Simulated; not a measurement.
# Cu4La4Si2, a composed functional: a self-consistent calculation at fixed positions

Program: an electronic-structure code (development build), plane waves with its own PAW datasets. The cell is a known structure type with other elements put in, at an estimated volume. It was generated, and needn't be a real material.

## Input

Lengths are in Å, energies in eV and positions fractional. Keys for the starting density, mixing and convergence are left out.

```yaml
crystal:
  lattice:
    - [7.923559, 0.0, 0.0]
    - [0.0, 7.923559, 0.0]
    - [0.0, 0.0, 3.96443]
  atoms:
    - { symbol: Cu, position: [0.3805, 0.8805, 0.0] }
    - { symbol: Cu, position: [0.1195, 0.3805, 0.0] }
    - { symbol: Cu, position: [0.6195, 0.1195, 0.0] }
    - { symbol: Cu, position: [0.8805, 0.6195, 0.0] }
    - { symbol: La, position: [0.17368, 0.67368, 0.5] }
    - { symbol: La, position: [0.32632, 0.17368, 0.5] }
    - { symbol: La, position: [0.82632, 0.32632, 0.5] }
    - { symbol: La, position: [0.67368, 0.82632, 0.5] }
    - { symbol: Si, position: [0.0, 0.0, 0.0] }
    - { symbol: Si, position: [0.5, 0.5, 0.0] }
kpoints:
  mp_grid: { grid: [3, 3, 5], shift: [0.5, 0.5, 0.0] }
magnetization:
  spin_polarized: false
scf:
  occupations: { method: methfessel_paxton, width: 0.0506 }
  lower_state_search: "off"
hamiltonian:
  pseudopotentials: { kind: paw }
  xc: { exchange: rpw86, correlation: pbe }
basis:
  ecutwfc: 420
```

## Result

- Free energy: -53139.5771 eV per cell, -5313.9577 eV per atom (its zero depends on the PAW datasets)
- Energy extrapolated to zero smearing: -53139.5758 eV per cell
- Valence electrons: 128
- k-points at the start of the run: 9
- Spin: not polarised

Electrons near each atom are the smooth valence density's integral over a sphere (radii in Å: Cu 1.40, La 1.40, Si 1.40). The spheres may overlap, only waves up to 11 Å⁻¹ are summed, and the values aren't ionic charges.

| Atom | Electrons |
|---|---|
| Cu 1 | 18.44 |
| Cu 2 | 18.44 |
| Cu 3 | 18.44 |
| Cu 4 | 18.44 |
| La 5 | 8.22 |
| La 6 | 8.22 |
| La 7 | 8.22 |
| La 8 | 8.22 |
| Si 9 | 2.94 |
| Si 10 | 2.94 |

Long-wave Fourier components of the smooth valence density, as its integral over the cell times exp(-iG·r), in electrons:

| h k l | d, Å | Re | Im |
|---|---|---|---|
| 1 1 0 | 5.603 | -38.4 | 0.00 |
| 1 -1 0 | 5.603 | -38.4 | 0.00 |
| 0 0 1 | 3.964 | 45.1 | 0.00 |
| 0 2 0 | 3.962 | -4.87 | 0.00 |
| 2 0 0 | 3.962 | -4.87 | 0.00 |
| 1 2 0 | 3.543 | 27.7 | 0.00 |
| 1 -2 0 | 3.543 | -27.7 | 0.00 |
| 2 1 0 | 3.543 | -27.7 | 0.00 |
| 2 -1 0 | 3.543 | 27.7 | 0.00 |
| 1 1 1 | 3.236 | -25.8 | 0.00 |
| 1 1 -1 | 3.236 | -25.8 | 0.00 |
| 1 -1 1 | 3.236 | -25.8 | 0.00 |
| 1 -1 -1 | 3.236 | -25.8 | 0.00 |
| 0 2 1 | 2.802 | 13.6 | 0.00 |

This state isn't known to be the ground state.
